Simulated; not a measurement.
# YbN6B3Y4, a composed functional: a self-consistent calculation at fixed positions

Program: an electronic-structure code (development build), plane waves with its own PAW datasets. The cell is a known structure type with other elements put in, at an estimated volume. It was generated, and needn't be a real material.

## Input

Lengths are in Å, energies in eV and positions fractional. Keys for the starting density, mixing and convergence are left out.

```yaml
crystal:
  lattice:
    - [-3.617265, 3.617265, 3.617265]
    - [3.617265, -3.617265, 3.617265]
    - [3.617265, 3.617265, -3.617265]
  atoms:
    - { symbol: Yb, position: [0.0, 0.0, 0.0] }
    - { symbol: "N", position: [0.0, 0.316, 0.316] }
    - { symbol: "N", position: [0.316, 0.0, 0.316] }
    - { symbol: "N", position: [0.0, 0.684, 0.684] }
    - { symbol: "N", position: [0.684, 0.0, 0.684] }
    - { symbol: "N", position: [0.316, 0.316, 0.0] }
    - { symbol: "N", position: [0.684, 0.684, 0.0] }
    - { symbol: B, position: [0.0, 0.5, 0.5] }
    - { symbol: B, position: [0.5, 0.0, 0.5] }
    - { symbol: B, position: [0.5, 0.5, 0.0] }
    - { symbol: "Y", position: [0.5, 0.5, 0.5] }
    - { symbol: "Y", position: [0.5, 0.0, 0.0] }
    - { symbol: "Y", position: [0.0, 0.0, 0.5] }
    - { symbol: "Y", position: [0.0, 0.5, 0.0] }
kpoints:
  mp_grid: { grid: [4, 4, 4], shift: [0.5, 0.5, 0.5] }
magnetization:
  spin_polarized: false
scf:
  occupations: { method: fermi_dirac, width: 0.0367 }
  lower_state_search: "off"
hamiltonian:
  pseudopotentials: { kind: paw }
  xc:
    exchange: { pbe: { weight: 1.0, kappa: 0.451, mu: 0.1606 } }
    correlation: pbesol
basis:
  ecutwfc: 420
```

## Result

- Free energy: -31728.4805 eV per cell, -2266.3200 eV per atom (its zero depends on the PAW datasets)
- Energy extrapolated to zero smearing: -31728.4512 eV per cell
- Valence electrons: 107
- k-points at the start of the run: 6
- Spin: not polarised

Electrons near each atom are the smooth valence density's integral over a sphere (radii in Å: Yb 1.40, N 1.02, B 1.15, Y 1.40). The spheres may overlap, only waves up to 11 Å⁻¹ are summed, and the values aren't ionic charges.

| Atom | Electrons |
|---|---|
| Yb 1 | 22.66 |
| N 2 | 5.15 |
| N 3 | 5.15 |
| N 4 | 5.15 |
| N 5 | 5.15 |
| N 6 | 5.15 |
| N 7 | 5.15 |
| B 8 | 4.50 |
| B 9 | 4.50 |
| B 10 | 4.50 |
| Y 11 | 8.95 |
| Y 12 | 8.95 |
| Y 13 | 8.95 |
| Y 14 | 8.95 |

Long-wave Fourier components of the smooth valence density, as its integral over the cell times exp(-iG·r), in electrons:

| h k l | d, Å | Re | Im |
|---|---|---|---|
| 0 0 1 | 5.116 | 20.2 | 0.00 |
| 0 1 0 | 5.116 | 20.2 | 0.00 |
| 0 1 -1 | 5.116 | 20.2 | 0.00 |
| 1 0 0 | 5.116 | 20.2 | 0.00 |
| 1 0 -1 | 5.116 | 20.2 | 0.00 |
| 1 -1 0 | 5.116 | 20.2 | 0.00 |
| 1 1 -1 | 3.617 | 8.08 | 0.00 |
| 1 -1 1 | 3.617 | 8.08 | 0.00 |
| 1 -1 -1 | 3.617 | 8.08 | 0.00 |
| 0 1 1 | 2.954 | 4.87 | 0.00 |
| 0 1 -2 | 2.954 | 4.87 | 0.00 |
| 0 2 -1 | 2.954 | 4.87 | 0.00 |
| 1 0 1 | 2.954 | 4.87 | 0.00 |
| 1 0 -2 | 2.954 | 4.87 | 0.00 |

This state isn't known to be the ground state.
